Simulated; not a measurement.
# Eu2Pd6B2, PBE: a self-consistent calculation at fixed positions

Program: an electronic-structure code (development build), plane waves with its own PAW datasets. The cell is strained, with displaced atoms. It was generated, and needn't be a real material.

## Input

Lengths are in Å, energies in eV and positions fractional. Keys for the starting density, mixing and convergence are left out.

```yaml
crystal:
  lattice:
    - [8.329526, 0.003074, 0.003338]
    - [0.001537, 4.154771, 0.007997]
    - [0.001669, 0.007997, 4.168078]
  atoms:
    - { symbol: Eu, position: [0.020335, 0.979752, 0.99641] }
    - { symbol: Eu, position: [0.499348, 0.007226, 0.002653] }
    - { symbol: Pd, position: [0.001713, 0.486714, 0.495564] }
    - { symbol: Pd, position: [0.498759, 0.482286, 0.489005] }
    - { symbol: Pd, position: [0.249244, 0.994445, 0.513124] }
    - { symbol: Pd, position: [0.760414, 0.009818, 0.503899] }
    - { symbol: Pd, position: [0.240713, 0.46697, 0.987248] }
    - { symbol: Pd, position: [0.74753, 0.505445, 0.009286] }
    - { symbol: B, position: [0.2387, 0.516818, 0.496907] }
    - { symbol: B, position: [0.748567, 0.49225, 0.476785] }
kpoints:
  mp_grid: { grid: [2, 4, 4], shift: [0.5, 0.5, 0.5] }
magnetization:
  spin_polarized: true
scf:
  occupations: { method: gaussian, width: 0.0354 }
hamiltonian:
  pseudopotentials: { kind: paw }
  xc: pbe
basis:
  ecutwfc: 420
```

## Result

- Free energy: -59685.1301 eV per cell, -5968.5130 eV per atom (its zero depends on the PAW datasets)
- Energy extrapolated to zero smearing: -59685.1267 eV per cell
- Valence electrons: 148
- k-points at the start of the run: 16
- Spin: collinear
- Total spin moment of the cell: about 13.5 μB

Electrons near each atom are the smooth valence density's integral over a sphere (radii in Å: Eu 1.40, Pd 1.40, B 1.15). The spheres may overlap, only waves up to 11 Å⁻¹ are summed, and the values aren't ionic charges. The spin moments are the program's own, from other spheres that don't overlap.

| Atom | Electrons | Spin moment, μB |
|---|---|---|
| Eu 1 | 15.05 | 6.53 |
| Eu 2 | 14.99 | 6.57 |
| Pd 3 | 17.73 | -0.01 |
| Pd 4 | 17.60 | -0.02 |
| Pd 5 | 17.73 | -0.02 |
| Pd 6 | 17.62 | -0.01 |
| Pd 7 | 17.71 | -0.02 |
| Pd 8 | 17.64 | -0.01 |
| B 9 | 3.48 | 0.00 |
| B 10 | 3.46 | 0.01 |

Long-wave Fourier components of the smooth valence density, as its integral over the cell times exp(-iG·r), in electrons:

| h k l | d, Å | Re | Im |
|---|---|---|---|
| 1 0 0 | 8.329 | 1.95 | -2.35 |
| 0 0 1 | 4.168 | -7.75 | 0.18 |
| 2 0 0 | 4.165 | -7.94 | -3.82 |
| 0 1 0 | 4.155 | -7.47 | -4.47 |
| 1 0 1 | 3.729 | 2.32 | -0.11 |
| 1 0 -1 | 3.726 | -3.50 | -2.32 |
| 1 1 0 | 3.719 | -1.39 | 0.54 |
| 1 -1 0 | 3.717 | 1.54 | -3.74 |
| 0 1 1 | 2.948 | -1.07 | 3.66 |
| 2 0 1 | 2.947 | -1.43 | -7.42 |
| 2 0 -1 | 2.945 | -1.67 | -2.82 |
| 2 1 0 | 2.942 | -1.59 | 1.71 |
| 2 -1 0 | 2.940 | -1.92 | 0.36 |
| 0 1 -1 | 2.937 | -1.17 | -1.14 |

This state isn't known to be the ground state.
